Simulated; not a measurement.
# Si2Pd2Al, a composed functional: a self-consistent calculation at fixed positions

Program: an electronic-structure code (development build), plane waves with its own PAW datasets. The cell is a known structure type with other elements put in, then strained and with its atoms displaced. It was generated, and needn't be a real material.

## Input

Lengths are in Å, energies in eV and positions fractional. Keys for the starting density, mixing and convergence are left out.

```yaml
crystal:
  lattice:
    - [-0.03375, 3.793256, -0.06685]
    - [3.916244, -0.03375, 0.021798]
    - [1.91537, 1.959111, -4.726256]
  atoms:
    - { symbol: Si, position: [0.326859, 0.370483, 0.275741] }
    - { symbol: Si, position: [0.640231, 0.651995, 0.737731] }
    - { symbol: Pd, position: [0.745274, 0.264279, 0.49652] }
    - { symbol: Pd, position: [0.264533, 0.730469, 0.501385] }
    - { symbol: Al, position: [0.971211, 0.021832, 0.00818] }
kpoints:
  mp_grid: { grid: [5, 5, 4], shift: [0.0, 0.0, 0.0] }
magnetization:
  spin_polarized: false
scf:
  occupations: { method: fermi_dirac }
  lower_state_search: "off"
hamiltonian:
  pseudopotentials: { kind: paw }
  xc:
    exchange: { pbe: { weight: 1.0, kappa: 0.553, mu: 0.1554 } }
    correlation: lda
basis:
  ecutwfc: 420
```

## Result

- Free energy: -15755.9929 eV per cell, -3151.1986 eV per atom (its zero depends on the PAW datasets)
- Energy extrapolated to zero smearing: -15755.9657 eV per cell
- Valence electrons: 47
- k-points at the start of the run: 51
- Spin: not polarised

Electrons near each atom are the smooth valence density's integral over a sphere (radii in Å: Si 1.40, Pd 1.40, Al 1.40). The spheres may overlap, only waves up to 11 Å⁻¹ are summed, and the values aren't ionic charges.

| Atom | Electrons |
|---|---|
| Si 1 | 4.77 |
| Si 2 | 4.39 |
| Pd 3 | 18.24 |
| Pd 4 | 18.22 |
| Al 5 | 1.92 |

Long-wave Fourier components of the smooth valence density, as its integral over the cell times exp(-iG·r), in electrons:

| h k l | d, Å | Re | Im |
|---|---|---|---|
| 0 0 1 | 4.701 | -28.8 | -0.26 |
| 0 1 0 | 3.628 | -4.09 | -0.02 |
| 0 1 1 | 3.601 | 0.95 | 0.15 |
| 1 0 1 | 3.559 | 0.32 | -0.09 |
| 1 0 0 | 3.475 | -2.48 | 0.01 |
| 1 -1 0 | 2.748 | -19.4 | 1.45 |
| 1 1 1 | 2.700 | -19.5 | 0.15 |
| 0 1 -1 | 2.460 | 3.38 | -0.01 |
| 1 0 2 | 2.457 | -0.87 | 0.06 |
| 0 1 2 | 2.434 | -0.57 | -0.20 |
| 1 -1 1 | 2.406 | 18.7 | -0.79 |
| 1 0 -1 | 2.376 | 1.60 | 0.10 |
| 1 1 2 | 2.359 | 18.6 | -0.03 |
| 0 0 2 | 2.351 | 17.7 | 0.32 |

This state isn't known to be the ground state.
